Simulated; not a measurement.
# Se4Li8, PBE: a self-consistent calculation at fixed positions

Program: an electronic-structure code (development build), plane waves with its own PAW datasets. The cell is disordered. It was generated, and needn't be a real material.

## Input

Lengths are in Å, energies in eV and positions fractional. Keys for the starting density, mixing and convergence are left out.

```yaml
crystal:
  lattice:
    - [5.923063, 0.113052, -0.088831]
    - [0.915556, 6.697661, -0.19387]
    - [0.452521, -0.509511, 5.861636]
  atoms:
    - { symbol: Se, position: [0.815402, 0.293946, 0.99122] }
    - { symbol: Se, position: [0.01223, 0.057971, 0.623278] }
    - { symbol: Se, position: [0.031898, 0.553134, 0.795158] }
    - { symbol: Se, position: [0.630525, 0.317213, 0.594594] }
    - { symbol: Li, position: [0.787823, 0.713511, 0.190794] }
    - { symbol: Li, position: [0.443252, 0.612037, 0.932939] }
    - { symbol: Li, position: [0.094512, 0.947369, 0.042436] }
    - { symbol: Li, position: [0.370614, 0.607911, 0.398612] }
    - { symbol: Li, position: [0.037253, 0.36536, 0.368753] }
    - { symbol: Li, position: [0.38755, 0.212407, 0.953753] }
    - { symbol: Li, position: [0.692182, 0.81518, 0.653799] }
    - { symbol: Li, position: [0.410555, 0.004316, 0.358355] }
kpoints:
  mp_grid: { grid: [3, 3, 3], shift: [0.0, 0.5, 0.5] }
magnetization:
  spin_polarized: false
scf:
  occupations: { method: fermi_dirac }
  lower_state_search: "off"
hamiltonian:
  pseudopotentials: { kind: paw }
  xc: pbe
basis:
  ecutwfc: 420
```

## Result

- Free energy: -23517.4957 eV per cell, -1959.7913 eV per atom (its zero depends on the PAW datasets)
- Energy extrapolated to zero smearing: -23517.4219 eV per cell
- Valence electrons: 88
- k-points at the start of the run: 14
- Spin: not polarised

Electrons near each atom are the smooth valence density's integral over a sphere (radii in Å: Se 1.40, Li 1.40). The spheres may overlap, only waves up to 11 Å⁻¹ are summed, and the values aren't ionic charges.

| Atom | Electrons |
|---|---|
| Se 1 | 14.99 |
| Se 2 | 14.94 |
| Se 3 | 14.96 |
| Se 4 | 14.99 |
| Li 5 | 2.54 |
| Li 6 | 2.62 |
| Li 7 | 2.56 |
| Li 8 | 2.54 |
| Li 9 | 2.64 |
| Li 10 | 2.53 |
| Li 11 | 2.53 |
| Li 12 | 2.58 |

Long-wave Fourier components of the smooth valence density, as its integral over the cell times exp(-iG·r), in electrons:

| h k l | d, Å | Re | Im |
|---|---|---|---|
| 0 1 0 | 6.637 | -9.75 | -23.4 |
| 0 0 1 | 5.852 | -2.59 | 28.1 |
| 1 0 0 | 5.836 | 20.3 | 16.7 |
| 1 1 0 | 4.784 | 20.3 | -5.24 |
| 0 1 -1 | 4.662 | -17.0 | 7.87 |
| 1 0 1 | 4.302 | 2.52 | 17.5 |
| 0 1 1 | 4.160 | -3.49 | -4.47 |
| 1 -1 0 | 4.068 | -13.9 | -6.66 |
| 1 0 -1 | 3.981 | 10.5 | -11.5 |
| 1 1 -1 | 3.739 | -1.82 | -10.3 |
| 1 1 1 | 3.670 | -14.1 | 1.58 |
| 1 -1 1 | 3.553 | -10.9 | -1.61 |
| 0 2 0 | 3.319 | -0.59 | -1.21 |
| 1 -1 -1 | 3.161 | -18.6 | 7.35 |

This state isn't known to be the ground state.
